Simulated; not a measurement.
# Cd2V4O8, PBE +U: a self-consistent calculation at fixed positions

Program: an electronic-structure code (development build), plane waves with its own PAW datasets. The cell is strained, with displaced atoms. It was generated, and needn't be a real material.

## Input

Lengths are in Å, energies in eV and positions fractional. Keys for the starting density, mixing and convergence are left out.

```yaml
crystal:
  lattice:
    - [0.051111, 4.572357, 4.322899]
    - [4.260457, 0.112094, 4.261917]
    - [4.40571, 4.656628, -0.033159]
  atoms:
    - { symbol: Cd, position: [0.99046, 0.015867, 0.995668], spin: 0.0 }
    - { symbol: Cd, position: [0.251996, 0.191238, 0.250816], spin: 0.0 }
    - { symbol: V, position: [0.625413, 0.61654, 0.62156], spin: 2.0 }
    - { symbol: V, position: [0.15108, 0.593128, 0.608339], spin: 2.0 }
    - { symbol: V, position: [0.647781, 0.663982, 0.10161], spin: 2.0 }
    - { symbol: V, position: [0.605232, 0.168841, 0.629131], spin: -2.0 }
    - { symbol: O, position: [0.404207, 0.355925, 0.416695], spin: 0.0 }
    - { symbol: O, position: [0.448881, 0.848759, 0.866839], spin: 0.0 }
    - { symbol: O, position: [0.37768, 0.404618, 0.817378], spin: 0.0 }
    - { symbol: O, position: [0.888316, 0.386558, 0.846925], spin: 0.0 }
    - { symbol: O, position: [0.818292, 0.415102, 0.378224], spin: 0.0 }
    - { symbol: O, position: [0.864337, 0.86317, 0.834714], spin: 0.0 }
    - { symbol: O, position: [0.397862, 0.823831, 0.406462], spin: 0.0 }
    - { symbol: O, position: [0.845159, 0.861164, 0.441558], spin: 0.0 }
kpoints:
  mp_grid: { grid: [4, 4, 4], shift: [0.5, 0.5, 0.5] }
magnetization:
  spin_polarized: true
scf:
  occupations: { method: gaussian, width: 0.0125 }
hamiltonian:
  pseudopotentials: { kind: paw }
  xc: pbe
  hubbard:
    projectors: all-electron-ortho-atomic
    sites: [{ species: V, l: d, u: 6.3, j: 0.67 }]
basis:
  ecutwfc: 420
```

## Result

- Free energy: -32689.3639 eV per cell, -2334.9546 eV per atom (its zero depends on the PAW datasets)
- Energy extrapolated to zero smearing: -32689.3639 eV per cell
- Valence electrons: 140
- k-points at the start of the run: 32
- Spin: collinear
- Total spin moment of the cell: about 4.0 μB

Electrons near each atom are the smooth valence density's integral over a sphere (radii in Å: Cd 1.40, V 1.40, O 0.95). The spheres may overlap, only waves up to 11 Å⁻¹ are summed, and the values aren't ionic charges. The spin moments are the program's own, from other spheres that don't overlap.

| Atom | Electrons | Spin moment, μB |
|---|---|---|
| Cd 1 | 19.10 | 0.00 |
| Cd 2 | 19.02 | 0.00 |
| V 3 | 12.59 | 1.49 |
| V 4 | 12.71 | 1.43 |
| V 5 | 12.55 | 1.43 |
| V 6 | 13.02 | -1.38 |
| O 7 | 5.78 | -0.01 |
| O 8 | 5.72 | -0.01 |
| O 9 | 5.85 | 0.00 |
| O 10 | 5.81 | 0.00 |
| O 11 | 5.79 | -0.01 |
| O 12 | 5.77 | 0.00 |
| O 13 | 5.87 | 0.01 |
| O 14 | 5.69 | 0.00 |

Long-wave Fourier components of the smooth valence density, as its integral over the cell times exp(-iG·r), in electrons:

| h k l | d, Å | Re | Im |
|---|---|---|---|
| 0 0 1 | 5.166 | -4.50 | 5.77 |
| 1 1 1 | 5.110 | -11.1 | -1.53 |
| 1 0 0 | 5.039 | -4.25 | 3.34 |
| 0 1 0 | 4.943 | 1.94 | -0.71 |
| 1 0 1 | 4.555 | 3.90 | 1.79 |
| 1 1 0 | 4.308 | -2.80 | -5.57 |
| 0 1 1 | 4.304 | 8.50 | -7.13 |
| 1 1 2 | 3.200 | 29.6 | 4.50 |
| 2 1 1 | 3.141 | 28.9 | 2.31 |
| 0 1 -1 | 3.119 | 28.9 | 9.13 |
| 1 0 -1 | 3.079 | 29.7 | 4.24 |
| 1 -1 0 | 3.061 | 29.1 | -0.82 |
| 1 2 1 | 3.012 | 23.8 | 5.12 |
| 1 0 2 | 2.753 | 17.5 | 22.6 |

This state isn't known to be the ground state.
